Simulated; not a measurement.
# O8Ta2In2, PBE: a self-consistent calculation at fixed positions

Program: an electronic-structure code (development build), plane waves with its own PAW datasets. The cell is strained, with displaced atoms. It was generated, and needn't be a real material.

## Input

Lengths are in Å, energies in eV and positions fractional. Keys for the starting density, mixing and convergence are left out.

```yaml
crystal:
  lattice:
    - [4.844138, 0.040253, 0.092412]
    - [0.048128, 5.777377, -0.0072]
    - [-0.029993, -0.007496, 5.163749]
  atoms:
    - { symbol: O, position: [0.239657, 0.112156, 0.589977] }
    - { symbol: O, position: [0.784921, 0.120022, 0.90655] }
    - { symbol: O, position: [0.769777, 0.880759, 0.40387] }
    - { symbol: O, position: [0.238538, 0.86785, 0.105534] }
    - { symbol: O, position: [0.291173, 0.399442, 0.081658] }
    - { symbol: O, position: [0.707615, 0.379159, 0.436186] }
    - { symbol: O, position: [0.72553, 0.609003, 0.943835] }
    - { symbol: O, position: [0.261251, 0.604934, 0.558598] }
    - { symbol: Ta, position: [0.504727, 0.670199, 0.262966] }
    - { symbol: Ta, position: [0.505454, 0.320506, 0.739928] }
    - { symbol: In, position: [0.989426, 0.178869, 0.235058] }
    - { symbol: In, position: [0.00581, 0.816818, 0.741687] }
kpoints:
  mp_grid: { grid: [4, 3, 4], shift: [0.5, 0.0, 0.0] }
magnetization:
  spin_polarized: false
scf:
  occupations: { method: fermi_dirac }
  lower_state_search: "off"
hamiltonian:
  pseudopotentials: { kind: paw }
  xc: pbe
basis:
  ecutwfc: 420
```

## Result

- Free energy: -35606.9023 eV per cell, -2967.2419 eV per atom (its zero depends on the PAW datasets)
- Energy extrapolated to zero smearing: -35606.9023 eV per cell
- Valence electrons: 100
- k-points at the start of the run: 24
- Spin: not polarised

Electrons near each atom are the smooth valence density's integral over a sphere (radii in Å: O 0.95, Ta 1.40, In 1.40). The spheres may overlap, only waves up to 11 Å⁻¹ are summed, and the values aren't ionic charges.

| Atom | Electrons |
|---|---|
| O 1 | 5.73 |
| O 2 | 5.78 |
| O 3 | 5.77 |
| O 4 | 5.75 |
| O 5 | 5.76 |
| O 6 | 5.86 |
| O 7 | 5.76 |
| O 8 | 5.83 |
| Ta 9 | 11.90 |
| Ta 10 | 11.67 |
| In 11 | 11.75 |
| In 12 | 11.79 |

Long-wave Fourier components of the smooth valence density, as the integral over the cell of the density times exp(-iG·r), in electrons:

| h k l | d, Å | Re | Im |
|---|---|---|---|
| 0 1 0 | 5.777 | -1.38 | 0.20 |
| 0 0 1 | 5.163 | -1.41 | -1.48 |
| 1 0 0 | 4.844 | -0.18 | 0.64 |
| 0 1 -1 | 3.855 | -1.13 | -1.33 |
| 0 1 1 | 3.844 | 1.11 | 0.18 |
| 1 1 0 | 3.743 | 20.8 | 1.48 |
| 1 -1 0 | 3.682 | 17.3 | -0.54 |
| 1 0 1 | 3.557 | 1.67 | 1.94 |
| 1 0 -1 | 3.510 | 1.42 | -0.07 |
| 1 1 1 | 3.042 | -22.5 | -2.71 |
| 1 1 -1 | 3.018 | 22.6 | -1.13 |
| 1 -1 1 | 3.015 | 24.3 | 0.80 |
| 1 -1 -1 | 2.981 | -23.5 | 2.68 |
| 0 2 0 | 2.888 | -12.2 | -0.62 |

This state isn't known to be the ground state.
